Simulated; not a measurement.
# Ru3B2Ce, PBE with spin-orbit coupling: a self-consistent calculation at fixed positions

Program: an electronic-structure code (development build), plane waves with its own PAW datasets. The cell is strained, with displaced atoms. It was generated, and needn't be a real material.

## Input

Lengths are in Å, energies in eV and positions fractional. Keys for the starting density, mixing and convergence are left out.

```yaml
crystal:
  lattice:
    - [5.57259256, -0.20509158, -0.05565679]
    - [-2.96391071, 5.05294427, 0.05186858]
    - [-0.03011931, 0.01502223, 3.00549405]
  atoms:
    - { symbol: Ru, position: [0.4954781, 0.9941055, 0.48809326] }
    - { symbol: Ru, position: [0.51458169, 0.53163646, 0.5315896] }
    - { symbol: Ru, position: [0.99811688, 0.50496599, 0.50217678] }
    - { symbol: B, position: [0.31181964, 0.65724898, 0.01054851] }
    - { symbol: B, position: [0.68019573, 0.32625312, 0.03582179] }
    - { symbol: Ce, position: [0.00293567, 0.01343816, 0.00377417] }
kpoints:
  mp_grid: { grid: [4, 4, 6], shift: [0.0, 0.5, 0.0] }
magnetization:
  noncollinear: true
  spin_orbit: true
scf:
  occupations: { method: fermi_dirac }
hamiltonian:
  pseudopotentials: { kind: paw_fr }
  xc: pbe
basis:
  ecutwfc: 420
```

## Result

- Free energy: -24536.5939 eV per cell, -4089.4323 eV per atom (its zero depends on the PAW datasets)
- Energy extrapolated to zero smearing: -24536.5007 eV per cell
- Valence electrons: 66
- k-points at the start of the run: 48
- Spin: spinor wavefunctions, with every site's spin moment under 0.01 μB

Electrons near each atom are the smooth valence density's integral over a sphere (radii in Å: Ru 1.40, B 1.15, Ce 1.40). The spheres may overlap, only waves up to 11 Å⁻¹ are summed, and the values aren't ionic charges.

| Atom | Electrons |
|---|---|
| Ru 1 | 15.40 |
| Ru 2 | 15.29 |
| Ru 3 | 15.62 |
| B 4 | 3.18 |
| B 5 | 3.06 |
| Ce 6 | 9.46 |

Long-wave Fourier components of the smooth valence density, as its integral over the cell times exp(-iG·r), in electrons:

| h k l | d, Å | Re | Im |
|---|---|---|---|
| 1 -1 0 | 5.003 | -7.68 | 1.59 |
| 0 1 0 | 4.940 | -7.00 | 2.69 |
| 1 0 0 | 4.703 | -6.69 | 0.78 |
| 0 0 1 | 3.005 | -21.5 | 0.77 |
| 1 -2 0 | 2.928 | -2.25 | -1.32 |
| 2 -1 0 | 2.780 | -2.81 | -0.29 |
| 1 1 0 | 2.748 | -3.18 | -3.13 |
| 1 -1 -1 | 2.601 | 11.0 | -2.60 |
| 0 1 1 | 2.577 | 9.76 | -4.73 |
| 0 1 -1 | 2.557 | 10.6 | -0.21 |
| 1 -1 1 | 2.551 | 10.1 | 1.93 |
| 1 0 -1 | 2.546 | 10.3 | 0.11 |
| 1 0 1 | 2.518 | 10.1 | -1.52 |
| 2 -2 0 | 2.502 | 26.1 | 2.70 |

This state isn't known to be the ground state. An open f shell has many self-consistent states, and a run often ends in a higher one.
